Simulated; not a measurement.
# PbO6Li8, PBE: a self-consistent calculation at fixed positions

Program: an electronic-structure code (development build), plane waves with its own PAW datasets. The cell matches entry 1525399 of the Crystallography Open Database, at 1.003 times its volume per atom.

## Input

Lengths are in Å, energies in eV and positions fractional. Keys for the starting density, mixing and convergence are left out.

```yaml
crystal:
  lattice:
    - [5.54806, 0.0, 0.0]
    - [-2.77403, 4.804762, 0.0]
    - [0.0, -3.203171, 5.214756]
  atoms:
    - { symbol: Pb, position: [0.0, 0.0, 0.0] }
    - { symbol: O, position: [0.3975, 0.154, 0.2505] }
    - { symbol: O, position: [0.0965, 0.494, 0.2505] }
    - { symbol: O, position: [0.7565, 0.853, 0.2505] }
    - { symbol: O, position: [0.6025, 0.846, 0.7495] }
    - { symbol: O, position: [0.9035, 0.506, 0.7495] }
    - { symbol: O, position: [0.2435, 0.147, 0.7495] }
    - { symbol: Li, position: [0.3506, 0.7012, 0.0518] }
    - { symbol: Li, position: [0.6494, 0.2988, 0.9482] }
    - { symbol: Li, position: [0.4929, 0.5958, 0.3597] }
    - { symbol: Li, position: [0.7639, 0.2568, 0.3597] }
    - { symbol: Li, position: [0.1029, 0.8668, 0.3597] }
    - { symbol: Li, position: [0.5071, 0.4042, 0.6403] }
    - { symbol: Li, position: [0.2361, 0.7432, 0.6403] }
    - { symbol: Li, position: [0.8971, 0.1332, 0.6403] }
kpoints:
  mp_grid: { grid: [4, 5, 4], shift: [0.0, 0.0, 0.5] }
magnetization:
  spin_polarized: false
scf:
  occupations: { method: fermi_dirac }
  lower_state_search: "off"
hamiltonian:
  pseudopotentials: { kind: paw }
  xc: pbe
basis:
  ecutwfc: 420
```

## Result

- Free energy: -16959.0929 eV per cell, -1130.6062 eV per atom (its zero depends on the PAW datasets)
- Energy extrapolated to zero smearing: -16959.0929 eV per cell
- Valence electrons: 74
- k-points at the start of the run: 40
- Spin: not polarised

Electrons near each atom are the smooth valence density's integral over a sphere (radii in Å: Pb 1.40, O 0.95, Li 1.40). The spheres may overlap, only waves up to 11 Å⁻¹ are summed, and the values aren't ionic charges.

| Atom | Electrons |
|---|---|
| Pb 1 | 12.20 |
| O 2 | 5.68 |
| O 3 | 5.68 |
| O 4 | 5.68 |
| O 5 | 5.68 |
| O 6 | 5.68 |
| O 7 | 5.68 |
| Li 8 | 3.06 |
| Li 9 | 3.06 |
| Li 10 | 3.90 |
| Li 11 | 3.90 |
| Li 12 | 3.90 |
| Li 13 | 3.90 |
| Li 14 | 3.90 |
| Li 15 | 3.90 |

Long-wave Fourier components of the smooth valence density, as its integral over the cell times exp(-iG·r), in electrons:

| h k l | d, Å | Re | Im |
|---|---|---|---|
| 0 0 1 | 5.215 | 6.09 | 0.00 |
| 0 1 -1 | 4.593 | 7.65 | 0.00 |
| 1 0 0 | 4.593 | 7.65 | 0.00 |
| 1 -1 0 | 4.593 | 7.65 | 0.00 |
| 1 0 -1 | 4.094 | 9.17 | 0.00 |
| 1 -1 1 | 4.094 | 9.17 | 0.00 |
| 0 1 0 | 4.094 | 9.17 | 0.00 |
| 0 1 -2 | 3.033 | 4.07 | 0.00 |
| 1 0 1 | 3.033 | 4.07 | 0.00 |
| 1 -1 -1 | 3.033 | 4.07 | 0.00 |
| 1 1 -1 | 2.774 | -7.62 | 0.00 |
| 1 -2 1 | 2.774 | -7.62 | 0.00 |
| 2 -1 0 | 2.774 | -7.62 | 0.00 |
| 0 1 1 | 2.622 | 7.27 | 0.00 |

This state isn't known to be the ground state.
